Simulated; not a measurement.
# ErH2, a composed functional: a self-consistent calculation at fixed positions

Program: an electronic-structure code (development build), plane waves with its own PAW datasets. The cell is a known structure type with other elements put in, at an estimated volume. It was generated, and needn't be a real material.

## Input

Lengths are in Å, energies in eV and positions fractional. Keys for the starting density, mixing and convergence are left out.

```yaml
crystal:
  lattice:
    - [0.0, 2.523137, 2.523137]
    - [2.523137, 0.0, 2.523137]
    - [2.523137, 2.523137, 0.0]
  atoms:
    - { symbol: Er, position: [0.0, 0.0, 0.0] }
    - { symbol: H, position: [0.25, 0.25, 0.25] }
    - { symbol: H, position: [0.75, 0.75, 0.75] }
kpoints:
  mp_grid: { grid: [4, 4, 4], shift: [0, 0, 0] }
magnetization:
  spin_polarized: false
scf:
  occupations: { method: fermi_dirac, width: 0.0384 }
hamiltonian:
  pseudopotentials: { kind: paw }
  xc:
    exchange: pbe
    correlation: pbe
    exx: { coeff: 0.215, omega: 0.289 }
basis:
  ecutwfc: 420
```

## Result

The hybrid ran on the mesh above. Its free energy and density were then corrected to a 6×6×6 mesh, by adding the change that a PBE run showed between the two meshes.

- Free energy: -12117.6556 eV per cell, -4039.2185 eV per atom (its zero depends on the PAW datasets)
- Valence electrons: 24
- Spin: not polarised

Electrons near each atom are the smooth valence density's integral over a sphere (radii in Å: Er 1.40, H 0.66). The spheres may overlap, only waves up to 11 Å⁻¹ are summed, and the values aren't ionic charges.

| Atom | Electrons |
|---|---|
| Er 1 | 20.16 |
| H 2 | 0.73 |
| H 3 | 0.73 |

Long-wave Fourier components of the smooth valence density, as its integral over the cell times exp(-iG·r), in electrons:

| h k l | d, Å | Re | Im |
|---|---|---|---|
| 0 0 1 | 2.913 | 14.4 | 0.00 |
| 0 1 0 | 2.913 | 14.4 | 0.00 |
| 1 0 0 | 2.913 | 14.4 | 0.00 |
| 1 1 1 | 2.913 | 14.4 | 0.00 |
| 0 1 1 | 2.523 | 11.5 | 0.00 |
| 1 0 1 | 2.523 | 11.5 | 0.00 |
| 1 1 0 | 2.523 | 11.5 | 0.00 |
| 0 1 -1 | 1.784 | 9.77 | 0.00 |
| 1 0 -1 | 1.784 | 9.77 | 0.00 |
| 1 1 2 | 1.784 | 9.77 | 0.00 |
| 1 2 1 | 1.784 | 9.77 | 0.00 |
| 1 -1 0 | 1.784 | 9.77 | 0.00 |
| 2 1 1 | 1.784 | 9.77 | 0.00 |
| 0 1 2 | 1.522 | 6.90 | 0.00 |

A later search on this cell and these settings reached a lower state, so the state above isn't the ground state.
